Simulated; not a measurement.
# F6CoSn, PBE with spin-orbit coupling: a self-consistent calculation at fixed positions

Program: an electronic-structure code (development build), plane waves with its own PAW datasets. The cell matches entry 1537435 of the Crystallography Open Database, at 0.978 times its volume per atom.

## Input

Lengths are in Å, energies in eV and positions fractional. Keys for the starting density, mixing and convergence are left out.

```yaml
crystal:
  lattice:
    - [5.171542, 0.0, 0.0]
    - [-2.585771, 4.478689, 0.0]
    - [0.0, -2.985789, 4.609163]
  atoms:
    - { symbol: F, position: [0.421, 0.23, 0.249] }
    - { symbol: F, position: [0.019, 0.44, 0.249] }
    - { symbol: F, position: [0.809, 0.828, 0.249] }
    - { symbol: F, position: [0.579, 0.77, 0.751] }
    - { symbol: F, position: [0.981, 0.56, 0.751] }
    - { symbol: F, position: [0.191, 0.172, 0.751] }
    - { symbol: Co, position: [0.5, 0.0, 0.5], spin: 3, spin_axis: [1.0, 0.0, 0.0] }
    - { symbol: Sn, position: [0.0, 0.0, 0.0] }
kpoints:
  mp_grid: { grid: [4, 5, 4], shift: [0.5, 0.0, 0.5] }
magnetization:
  noncollinear: true
  spin_orbit: true
scf:
  occupations: { method: fermi_dirac }
hamiltonian:
  pseudopotentials: { kind: paw_fr }
  xc: pbe
basis:
  ecutwfc: 420
```

## Result

- Free energy: -16001.8922 eV per cell, -2000.2365 eV per atom (its zero depends on the PAW datasets)
- Energy extrapolated to zero smearing: -16001.8872 eV per cell
- Valence electrons: 73
- k-points at the start of the run: 40
- Spin: spinor wavefunctions
- Total spin moment of the cell: about (3.0, 0.0, 0.0) μB

Electrons near each atom are the smooth valence density's integral over a sphere (radii in Å: F 0.96, Co 1.39, Sn 1.40). The spheres may overlap, only waves up to 11 Å⁻¹ are summed, and the values aren't ionic charges. The spin moments are the program's own, under a smooth weight round each atom that overlaps its neighbours', so an atom can show some of a neighbour's spin and they needn't add up to the total.

| Atom | Electrons | Spin moment (x, y, z), μB |
|---|---|---|
| F 1 | 6.70 | 0.05, 0.00, 0.00 |
| F 2 | 6.70 | 0.05, 0.00, 0.00 |
| F 3 | 6.70 | 0.05, 0.00, 0.00 |
| F 4 | 6.70 | 0.05, 0.00, 0.00 |
| F 5 | 6.70 | 0.05, 0.00, 0.00 |
| F 6 | 6.70 | 0.05, 0.00, 0.00 |
| Co 7 | 15.43 | 2.63, 0.00, 0.00 |
| Sn 8 | 12.96 | 0.01, 0.00, 0.00 |

Long-wave Fourier components of the smooth valence density, as its integral over the cell times exp(-iG·r), in electrons:

| h k l | d, Å | Re | Im |
|---|---|---|---|
| 0 0 1 | 4.609 | -3.69 | 0.00 |
| 1 0 0 | 4.261 | 1.98 | 0.00 |
| 1 -1 0 | 4.261 | 1.98 | 0.00 |
| 0 1 -1 | 4.261 | 1.98 | 0.00 |
| 0 1 0 | 3.759 | 18.7 | 0.00 |
| 1 0 -1 | 3.759 | 18.7 | 0.00 |
| 1 -1 1 | 3.759 | 18.7 | 0.00 |
| 1 0 1 | 2.736 | 22.8 | 0.00 |
| 1 -1 -1 | 2.736 | 22.8 | 0.00 |
| 0 1 -2 | 2.736 | 22.8 | 0.00 |
| 1 1 -1 | 2.586 | 5.21 | 0.00 |
| 1 -2 1 | 2.586 | 5.21 | 0.00 |
| 2 -1 0 | 2.586 | 5.21 | 0.00 |
| 0 1 1 | 2.353 | -8.92 | 0.00 |

This state isn't known to be the ground state.
